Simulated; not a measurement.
# Ce2Cr2O6, PBE: a self-consistent calculation at fixed positions

Program: an electronic-structure code (development build), plane waves with its own PAW datasets. The cell is a known structure type with other elements put in, then strained and with its atoms displaced. It was generated, and needn't be a real material.

## Input

Lengths are in Å, energies in eV and positions fractional. Keys for the starting density, mixing and convergence are left out.

```yaml
crystal:
  lattice:
    - [5.618896, 0.001008, 0.002347]
    - [-2.808575, 4.885413, -0.012505]
    - [0.002183, -0.012175, 5.268345]
  atoms:
    - { symbol: Ce, position: [0.34849, 0.662028, 0.750902] }
    - { symbol: Ce, position: [0.689411, 0.352011, 0.276684] }
    - { symbol: Cr, position: [0.97947, 0.980694, 0.966873] }
    - { symbol: Cr, position: [0.00509, 0.972924, 0.554076] }
    - { symbol: O, position: [0.224726, 0.41549, 0.250229] }
    - { symbol: O, position: [0.777311, 0.164319, 0.771862] }
    - { symbol: O, position: [0.601088, 0.810034, 0.237482] }
    - { symbol: O, position: [0.760787, 0.589863, 0.736696] }
    - { symbol: O, position: [0.186807, 0.805025, 0.257133] }
    - { symbol: O, position: [0.3792, 0.215022, 0.775308] }
kpoints:
  mp_grid: { grid: [4, 4, 4], shift: [0.0, 0.0, 0.5] }
magnetization:
  spin_polarized: false
scf:
  occupations: { method: fermi_dirac }
  lower_state_search: "off"
hamiltonian:
  pseudopotentials: { kind: paw }
  xc: pbe
basis:
  ecutwfc: 420
```

## Result

- Free energy: -23311.1199 eV per cell, -2331.1120 eV per atom (its zero depends on the PAW datasets)
- Energy extrapolated to zero smearing: -23310.7966 eV per cell
- Valence electrons: 88
- k-points at the start of the run: 32
- Spin: not polarised

Electrons near each atom are the smooth valence density's integral over a sphere (radii in Å: Ce 1.40, Cr 1.40, O 0.95). The spheres may overlap, only waves up to 11 Å⁻¹ are summed, and the values aren't ionic charges.

| Atom | Electrons |
|---|---|
| Ce 1 | 9.10 |
| Ce 2 | 9.05 |
| Cr 3 | 13.29 |
| Cr 4 | 13.30 |
| O 5 | 5.42 |
| O 6 | 5.49 |
| O 7 | 5.44 |
| O 8 | 5.53 |
| O 9 | 5.46 |
| O 10 | 5.50 |

Long-wave Fourier components of the smooth valence density, as its integral over the cell times exp(-iG·r), in electrons:

| h k l | d, Å | Re | Im |
|---|---|---|---|
| 0 0 1 | 5.268 | 0.43 | 6.44 |
| 0 1 0 | 4.886 | 12.8 | 4.16 |
| 1 0 0 | 4.872 | 11.7 | 1.89 |
| 1 -1 0 | 4.870 | 16.6 | -0.90 |
| 0 1 -1 | 3.591 | -0.54 | -7.21 |
| 1 -1 1 | 3.582 | 2.66 | 11.6 |
| 1 0 -1 | 3.580 | 2.62 | -2.42 |
| 0 1 1 | 3.574 | 4.49 | 5.14 |
| 1 0 1 | 3.574 | -3.15 | 4.05 |
| 1 -1 -1 | 3.571 | -0.65 | -4.45 |
| 1 1 0 | 2.818 | 21.3 | 3.88 |
| 1 -2 0 | 2.818 | 18.6 | -2.64 |
| 2 -1 0 | 2.809 | 18.8 | -4.11 |
| 0 0 2 | 2.634 | -16.7 | 0.77 |

This state isn't known to be the ground state.
